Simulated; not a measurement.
# Cu2As2O7, r2SCAN +U: a self-consistent calculation at fixed positions

Program: an electronic-structure code (development build), plane waves with its own PAW datasets. The cell is a slab in vacuum. It was generated, and needn't be a real material.

## Input

Lengths are in Å, energies in eV and positions fractional. Keys for the starting density, mixing and convergence are left out.

```yaml
crystal:
  lattice:
    - [4.939125, 0.0, 0.0]
    - [1.273808, -5.397291, 0.0]
    - [0.0, 0.0, 21.61397655]
  atoms:
    - { symbol: Cu, position: [0.639135, 0.580409, 0.4870555], spin: 1.0 }
    - { symbol: Cu, position: [0.738308, 0.137502, 0.57973336], spin: 1.0 }
    - { symbol: As, position: [0.189612, 0.120479, 0.46076935] }
    - { symbol: As, position: [0.172551, 0.589748, 0.60673595] }
    - { symbol: O, position: [0.040013, 0.975711, 0.4080779] }
    - { symbol: O, position: [0.925281, 0.287968, 0.50796606] }
    - { symbol: O, position: [0.467497, 0.434451, 0.56051967] }
    - { symbol: O, position: [0.455161, 0.947776, 0.50807196] }
    - { symbol: O, position: [0.718215, 0.604455, 0.39326405] }
    - { symbol: O, position: [0.941061, 0.783293, 0.56348197] }
    - { symbol: O, position: [0.354316, 0.341391, 0.42545846] }
kpoints:
  mp_grid: { grid: [4, 4, 1], shift: [0.5, 0.0, 0.0] }
magnetization:
  spin_polarized: true
scf:
  occupations: { method: fermi_dirac }
hamiltonian:
  pseudopotentials: { kind: paw }
  xc: r2scan
  hubbard:
    projectors: all-electron-ortho-atomic
    sites:
      - { species: Cu, l: d, u_eff: 4.44 }
      - { species: O, l: p, u_eff: 3.43 }
efield:
  axis: 3
  dipole_correction: true
basis:
  ecutwfc: 500
```

## Result

- Free energy: -26947.3689 eV per cell, -2449.7608 eV per atom (its zero depends on the PAW datasets)
- Energy extrapolated to zero smearing: -26947.3653 eV per cell
- Valence electrons: 110
- k-points at the start of the run: 8
- Spin: collinear
- Total spin moment of the cell: about 4.0 μB

Electrons near each atom are the smooth valence density's integral over a sphere (radii in Å: Cu 1.40, As 1.40, O 0.95). The spheres may overlap, only waves up to 11 Å⁻¹ are summed, and the values aren't ionic charges. The spin moments are the program's own, from other spheres that don't overlap.

| Atom | Electrons | Spin moment, μB |
|---|---|---|
| Cu 1 | 18.39 | 0.80 |
| Cu 2 | 18.60 | 0.03 |
| As 3 | 16.09 | -0.01 |
| As 4 | 14.81 | 0.00 |
| O 5 | 5.73 | 0.04 |
| O 6 | 5.82 | 0.07 |
| O 7 | 5.75 | 0.05 |
| O 8 | 5.72 | 0.09 |
| O 9 | 5.05 | 1.73 |
| O 10 | 5.78 | 0.01 |
| O 11 | 5.46 | 0.76 |

Long-wave Fourier components of the smooth valence density, as its integral over the cell times exp(-iG·r), in electrons:

| h k l | d, Å | Re | Im |
|---|---|---|---|
| 0 0 1 | 21.614 | -99.3 | 8.51 |
| 0 0 2 | 10.807 | 71.4 | -13.4 |
| 0 0 3 | 7.205 | -36.3 | 12.9 |
| 0 0 4 | 5.404 | 5.46 | -7.20 |
| 0 1 0 | 5.397 | -6.73 | -7.62 |
| 0 1 1 | 5.237 | 5.34 | 5.05 |
| 0 1 -1 | 5.237 | 5.44 | 10.5 |
| 0 1 2 | 4.829 | -2.40 | -4.01 |
| 0 1 -2 | 4.829 | -2.31 | -11.6 |
| 1 0 0 | 4.807 | -1.20 | 8.70 |
| 1 0 1 | 4.692 | -0.27 | -6.98 |
| 1 0 -1 | 4.692 | 5.73 | -10.7 |
| 1 0 2 | 4.392 | 0.77 | 6.26 |
| 1 0 -2 | 4.392 | -13.9 | 11.5 |

This state isn't known to be the ground state.
